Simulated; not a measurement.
# BaSc4Ge2Hf4Mn8, PBE: a self-consistent calculation at fixed positions

Program: an electronic-structure code (development build), plane waves with its own PAW datasets. The cell is a stack of two films. It was generated, and needn't be a real material.

## Input

Lengths are in Å, energies in eV and positions fractional. Keys for the starting density, mixing and convergence are left out.

```yaml
crystal:
  lattice:
    - [4.871646, -0.025753, -0.009982]
    - [-2.413518, -4.1721, 0.007587]
    - [-0.037029, -0.01112, 18.160634]
  atoms:
    - { symbol: Ba, position: [0.294143, 0.776359, 0.245736] }
    - { symbol: Sc, position: [0.36036, 0.839978, 0.055539] }
    - { symbol: Sc, position: [0.297684, 0.766077, 0.444409] }
    - { symbol: Sc, position: [0.992187, 0.154438, 0.397236] }
    - { symbol: Sc, position: [0.64286, 0.464271, 0.102145] }
    - { symbol: Ge, position: [0.604669, 0.453424, 0.377235] }
    - { symbol: Ge, position: [0.984105, 0.164816, 0.106979] }
    - { symbol: Hf, position: [0.199969, 0.281696, 0.833721] }
    - { symbol: Hf, position: [0.886238, 0.626646, 0.606742] }
    - { symbol: Hf, position: [0.239761, 0.317468, 0.550901] }
    - { symbol: Hf, position: [0.865382, 0.639142, 0.781404] }
    - { symbol: Mn, position: [0.227647, 0.785799, 0.920827] }
    - { symbol: Mn, position: [0.330908, 0.114175, 0.684848] }
    - { symbol: Mn, position: [0.715299, 0.334464, 0.917111] }
    - { symbol: Mn, position: [0.852802, 0.058442, 0.689793] }
    - { symbol: Mn, position: [0.663328, 0.770475, 0.925718] }
    - { symbol: Mn, position: [0.406293, 0.644467, 0.694685] }
    - { symbol: Mn, position: [0.533348, 0.978101, 0.811435] }
    - { symbol: Mn, position: [0.506528, 0.920384, 0.582504] }
kpoints:
  mp_grid: { grid: [4, 4, 1], shift: [0.5, 0.5, 0.0] }
magnetization:
  spin_polarized: false
scf:
  occupations: { method: fermi_dirac }
  lower_state_search: "off"
hamiltonian:
  pseudopotentials: { kind: paw }
  xc: pbe
basis:
  ecutwfc: 420
```

## Result

- Free energy: -117157.4733 eV per cell, -6166.1828 eV per atom (its zero depends on the PAW datasets)
- Energy extrapolated to zero smearing: -117157.0628 eV per cell
- Valence electrons: 306
- k-points at the start of the run: 8
- Spin: not polarised

Electrons near each atom are the smooth valence density's integral over a sphere (radii in Å: Ba 1.40, Sc 1.40, Ge 1.40, Hf 1.40, Mn 1.40). The spheres may overlap, only waves up to 11 Å⁻¹ are summed, and the values aren't ionic charges.

| Atom | Electrons |
|---|---|
| Ba 1 | 7.38 |
| Sc 2 | 9.68 |
| Sc 3 | 9.70 |
| Sc 4 | 9.67 |
| Sc 5 | 9.58 |
| Ge 6 | 12.94 |
| Ge 7 | 12.97 |
| Hf 8 | 24.13 |
| Hf 9 | 24.15 |
| Hf 10 | 24.17 |
| Hf 11 | 24.19 |
| Mn 12 | 15.01 |
| Mn 13 | 15.11 |
| Mn 14 | 14.83 |
| Mn 15 | 15.30 |
| Mn 16 | 14.88 |
| Mn 17 | 15.24 |
| Mn 18 | 14.97 |
| Mn 19 | 14.97 |

Long-wave Fourier components of the smooth valence density, as its integral over the cell times exp(-iG·r), in electrons:

| h k l | d, Å | Re | Im |
|---|---|---|---|
| 0 0 1 | 18.160 | -9.94 | 107 |
| 0 0 2 | 9.080 | -4.13 | -3.85 |
| 0 0 3 | 6.053 | -9.25 | 5.41 |
| 0 0 4 | 4.540 | -54.9 | -18.9 |
| 1 0 0 | 4.230 | -6.99 | -10.3 |
| 1 -1 0 | 4.191 | 9.98 | 0.16 |
| 0 1 0 | 4.185 | -8.62 | 8.45 |
| 1 0 -1 | 4.122 | -1.52 | 14.7 |
| 1 0 1 | 4.117 | -3.24 | 18.3 |
| 1 -1 -1 | 4.087 | -22.1 | -7.67 |
| 1 -1 1 | 4.080 | -8.78 | 6.11 |
| 0 1 1 | 4.079 | -3.43 | 8.49 |
| 0 1 -1 | 4.077 | 21.2 | 3.29 |
| 1 0 -2 | 3.838 | -4.40 | -2.46 |

This state isn't known to be the ground state.
